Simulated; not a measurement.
# Pb2S2O4Cl6, a composed functional: a self-consistent calculation at fixed positions

Program: an electronic-structure code (development build), plane waves with its own PAW datasets. The cell is a known structure type with other elements put in, then strained and with its atoms displaced. It was generated, and needn't be a real material.

## Input

Lengths are in Å, energies in eV and positions fractional. Keys for the starting density, mixing and convergence are left out.

```yaml
crystal:
  lattice:
    - [6.528399, 0.20246, 0.068495]
    - [-2.329943, 6.71638, 0.069033]
    - [-2.321896, -1.329794, 7.180655]
  atoms:
    - { symbol: Pb, position: [0.298451, 0.798704, 0.156033] }
    - { symbol: Pb, position: [0.702527, 0.203585, 0.835662] }
    - { symbol: S, position: [0.39622, 0.753005, 0.781553] }
    - { symbol: S, position: [0.611775, 0.244372, 0.230324] }
    - { symbol: O, position: [0.393911, 0.780945, 0.969933] }
    - { symbol: O, position: [0.611164, 0.23181, 0.043742] }
    - { symbol: O, position: [0.579322, 0.937903, 0.785042] }
    - { symbol: O, position: [0.43588, 0.058637, 0.233347] }
    - { symbol: Cl, position: [0.449516, 0.663871, 0.338209] }
    - { symbol: Cl, position: [0.543783, 0.329332, 0.648267] }
    - { symbol: Cl, position: [0.922164, 0.718887, 0.08486] }
    - { symbol: Cl, position: [0.082541, 0.29354, 0.917645] }
    - { symbol: Cl, position: [0.064369, 0.792396, 0.629031] }
    - { symbol: Cl, position: [0.933554, 0.215615, 0.366235] }
kpoints:
  mp_grid: { grid: [3, 3, 3], shift: [0.5, 0.0, 0.0] }
magnetization:
  spin_polarized: false
scf:
  occupations: { method: fermi_dirac }
  lower_state_search: "off"
hamiltonian:
  pseudopotentials: { kind: paw }
  xc:
    exchange: { pbe: { weight: 1.0, kappa: 0.503, mu: 0.2625 } }
    correlation: lyp
basis:
  ecutwfc: 420
```

## Result

- Free energy: -34456.5397 eV per cell, -2461.1814 eV per atom (its zero depends on the PAW datasets)
- Energy extrapolated to zero smearing: -34456.4223 eV per cell
- Valence electrons: 106
- k-points at the start of the run: 14
- Spin: not polarised

Electrons near each atom are the smooth valence density's integral over a sphere (radii in Å: Pb 1.40, S 1.32, O 0.95, Cl 1.28). The spheres may overlap, only waves up to 11 Å⁻¹ are summed, and the values aren't ionic charges.

| Atom | Electrons |
|---|---|
| Pb 1 | 13.92 |
| Pb 2 | 13.52 |
| S 3 | 7.71 |
| S 4 | 7.94 |
| O 5 | 6.28 |
| O 6 | 6.18 |
| O 7 | 6.17 |
| O 8 | 6.19 |
| Cl 9 | 6.70 |
| Cl 10 | 6.69 |
| Cl 11 | 6.30 |
| Cl 12 | 6.30 |
| Cl 13 | 6.17 |
| Cl 14 | 6.22 |

Long-wave Fourier components of the smooth valence density, as its integral over the cell times exp(-iG·r), in electrons:

| h k l | d, Å | Re | Im |
|---|---|---|---|
| 0 0 1 | 7.221 | 22.7 | -0.72 |
| 0 1 0 | 6.700 | 13.4 | -0.04 |
| 1 0 0 | 5.885 | -22.4 | 0.50 |
| 1 0 -1 | 5.547 | 5.32 | -0.86 |
| 1 -1 0 | 5.391 | -39.3 | 0.31 |
| 0 1 -1 | 5.353 | -2.34 | 1.28 |
| 1 -1 -1 | 4.736 | -13.9 | 0.49 |
| 0 1 1 | 4.564 | 12.9 | 1.34 |
| 1 -1 1 | 3.998 | -21.1 | 1.96 |
| 1 0 1 | 3.965 | -17.4 | 0.27 |
| 1 1 -1 | 3.923 | 8.47 | -0.46 |
| 1 1 0 | 3.837 | 20.3 | 0.40 |
| 1 0 -2 | 3.664 | 25.0 | -0.83 |
| 0 0 2 | 3.611 | -13.6 | 0.01 |

This state isn't known to be the ground state.
